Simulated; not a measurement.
# Li4Tl2Sn2S8, LDA: a self-consistent calculation at fixed positions

Program: an electronic-structure code (development build), plane waves with its own PAW datasets. The cell is a known structure type with other elements put in, at an estimated volume. It was generated, and needn't be a real material.

## Input

Lengths are in Å, energies in eV and positions fractional. Keys for the starting density, mixing and convergence are left out.

```yaml
crystal:
  lattice:
    - [6.63705, 0.0, 0.0]
    - [0.0, 7.029632, 0.0]
    - [0.001737, 0.0, 8.308241]
  atoms:
    - { symbol: Li, position: [0.296, 0.1626, 0.447] }
    - { symbol: Li, position: [0.796, 0.8374, 0.947] }
    - { symbol: Li, position: [0.308, 0.66, 0.207] }
    - { symbol: Li, position: [0.808, 0.34, 0.707] }
    - { symbol: Tl, position: [0.7995, 0.32729, 0.2065] }
    - { symbol: Tl, position: [0.2995, 0.67271, 0.7065] }
    - { symbol: Sn, position: [0.29901, 0.17253, 0.95221] }
    - { symbol: Sn, position: [0.79901, 0.82747, 0.45221] }
    - { symbol: S, position: [0.4287, 0.3297, 0.1985] }
    - { symbol: S, position: [0.9287, 0.6703, 0.6985] }
    - { symbol: S, position: [0.9231, 0.183, 0.9564] }
    - { symbol: S, position: [0.4231, 0.817, 0.4564] }
    - { symbol: S, position: [0.4177, 0.837, 0.9502] }
    - { symbol: S, position: [0.9177, 0.163, 0.4502] }
    - { symbol: S, position: [0.424, 0.342, 0.7082] }
    - { symbol: S, position: [0.924, 0.658, 0.2082] }
kpoints:
  mp_grid: { grid: [3, 3, 2], shift: [0.0, 0.5, 0.0] }
magnetization:
  spin_polarized: false
scf:
  occupations: { method: cold, width: 0.0842 }
  lower_state_search: "off"
hamiltonian:
  pseudopotentials: { kind: paw }
  xc: lda
basis:
  ecutwfc: 420
```

## Result

- Free energy: -41824.5858 eV per cell, -2614.0366 eV per atom (its zero depends on the PAW datasets)
- Energy extrapolated to zero smearing: -41824.5857 eV per cell
- Valence electrons: 114
- k-points at the start of the run: 8
- Spin: not polarised

Electrons near each atom are the smooth valence density's integral over a sphere (radii in Å: Li 1.40, Tl 1.40, Sn 1.40, S 1.32). The spheres may overlap, only waves up to 11 Å⁻¹ are summed, and the values aren't ionic charges.

| Atom | Electrons |
|---|---|
| Li 1 | 2.63 |
| Li 2 | 2.63 |
| Li 3 | 2.72 |
| Li 4 | 2.72 |
| Tl 5 | 11.48 |
| Tl 6 | 11.48 |
| Sn 7 | 12.32 |
| Sn 8 | 12.32 |
| S 9 | 5.34 |
| S 10 | 5.34 |
| S 11 | 5.33 |
| S 12 | 5.33 |
| S 13 | 5.33 |
| S 14 | 5.33 |
| S 15 | 5.31 |
| S 16 | 5.31 |

Long-wave Fourier components of the smooth valence density, as its integral over the cell times exp(-iG·r), in electrons:

| h k l | d, Å | Re | Im |
|---|---|---|---|
| 0 1 0 | 7.030 | -0.16 | 0.00 |
| 0 1 1 | 5.367 | -9.38 | -20.3 |
| 0 1 -1 | 5.367 | 9.38 | -20.3 |
| 1 0 1 | 5.186 | 15.4 | -18.6 |
| 1 0 -1 | 5.185 | -23.9 | -6.21 |
| 1 1 0 | 4.826 | -1.20 | 0.12 |
| 1 -1 0 | 4.826 | 1.20 | -0.12 |
| 1 1 1 | 4.173 | -6.93 | -7.52 |
| 1 -1 1 | 4.173 | -6.93 | -7.52 |
| 1 1 -1 | 4.173 | 0.70 | -9.82 |
| 1 -1 -1 | 4.173 | 0.70 | -9.82 |
| 0 0 2 | 4.154 | 1.02 | 2.57 |
| 0 1 2 | 3.576 | 28.2 | 18.6 |
| 0 1 -2 | 3.576 | 28.2 | -18.6 |

This state isn't known to be the ground state.
